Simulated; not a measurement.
# CoNbSn3As2Sr2, a composed functional: a self-consistent calculation at fixed positions

Program: an electronic-structure code (development build), plane waves with its own PAW datasets. The cell is a stack of two films. It was generated, and needn't be a real material.

## Input

Lengths are in Å, energies in eV and positions fractional. Keys for the starting density, mixing and convergence are left out.

```yaml
crystal:
  lattice:
    - [4.138912, 0.028211, -0.022655]
    - [2.045024, -3.577606, -0.007801]
    - [-0.087513, -0.015729, 16.067942]
  atoms:
    - { symbol: Co, position: [0.26824, 0.552841, 0.157596] }
    - { symbol: Nb, position: [0.937782, 0.254003, 0.106701] }
    - { symbol: Sn, position: [0.659285, 0.89972, 0.05633] }
    - { symbol: Sn, position: [0.389916, 0.126408, 0.310434] }
    - { symbol: Sn, position: [0.380272, 0.091279, 0.693549] }
    - { symbol: As, position: [0.729481, 0.423821, 0.405164] }
    - { symbol: As, position: [0.060012, 0.723573, 0.770337] }
    - { symbol: Sr, position: [0.074007, 0.736855, 0.518162] }
    - { symbol: Sr, position: [0.697704, 0.468076, 0.905762] }
kpoints:
  mp_grid: { grid: [5, 5, 2], shift: [0.5, 0.0, 0.5] }
magnetization:
  spin_polarized: false
scf:
  occupations: { method: fermi_dirac, width: 0.1002 }
  lower_state_search: "off"
hamiltonian:
  pseudopotentials: { kind: paw }
  xc: { exchange: r2scan, correlation: pbe }
basis:
  ecutwfc: 500
```

## Result

- Free energy: -44645.3464 eV per cell, -4960.5940 eV per atom (its zero depends on the PAW datasets)
- Energy extrapolated to zero smearing: -44645.2609 eV per cell
- Valence electrons: 122
- k-points at the start of the run: 25
- Spin: not polarised

Electrons near each atom are the smooth valence density's integral over a sphere (radii in Å: Co 1.39, Nb 1.40, Sn 1.40, As 1.40, Sr 1.40). The spheres may overlap, only waves up to 11 Å⁻¹ are summed, and the values aren't ionic charges.

| Atom | Electrons |
|---|---|
| Co 1 | 16.72 |
| Nb 2 | 11.74 |
| Sn 3 | 12.83 |
| Sn 4 | 12.04 |
| Sn 5 | 12.21 |
| As 6 | 14.18 |
| As 7 | 14.21 |
| Sr 8 | 8.05 |
| Sr 9 | 8.08 |

Long-wave Fourier components of the smooth valence density, as its integral over the cell times exp(-iG·r), in electrons:

| h k l | d, Å | Re | Im |
|---|---|---|---|
| 0 0 1 | 16.067 | 10.3 | -13.8 |
| 0 0 2 | 8.034 | -9.61 | -11.5 |
| 0 0 3 | 5.356 | -3.98 | -38.1 |
| 0 0 4 | 4.017 | -11.1 | 0.39 |
| 1 0 0 | 3.607 | -0.98 | -5.03 |
| 0 1 0 | 3.591 | -9.02 | 0.52 |
| 1 1 0 | 3.565 | -4.68 | 9.53 |
| 1 0 -1 | 3.527 | -0.02 | -5.66 |
| 1 0 1 | 3.512 | 2.86 | 13.1 |
| 0 1 1 | 3.506 | -15.8 | 15.1 |
| 0 1 -1 | 3.504 | 13.2 | -5.36 |
| 1 1 -1 | 3.487 | 3.76 | 7.57 |
| 1 1 1 | 3.474 | -5.39 | 1.28 |
| 1 0 -2 | 3.304 | 20.4 | 31.6 |

This state isn't known to be the ground state.
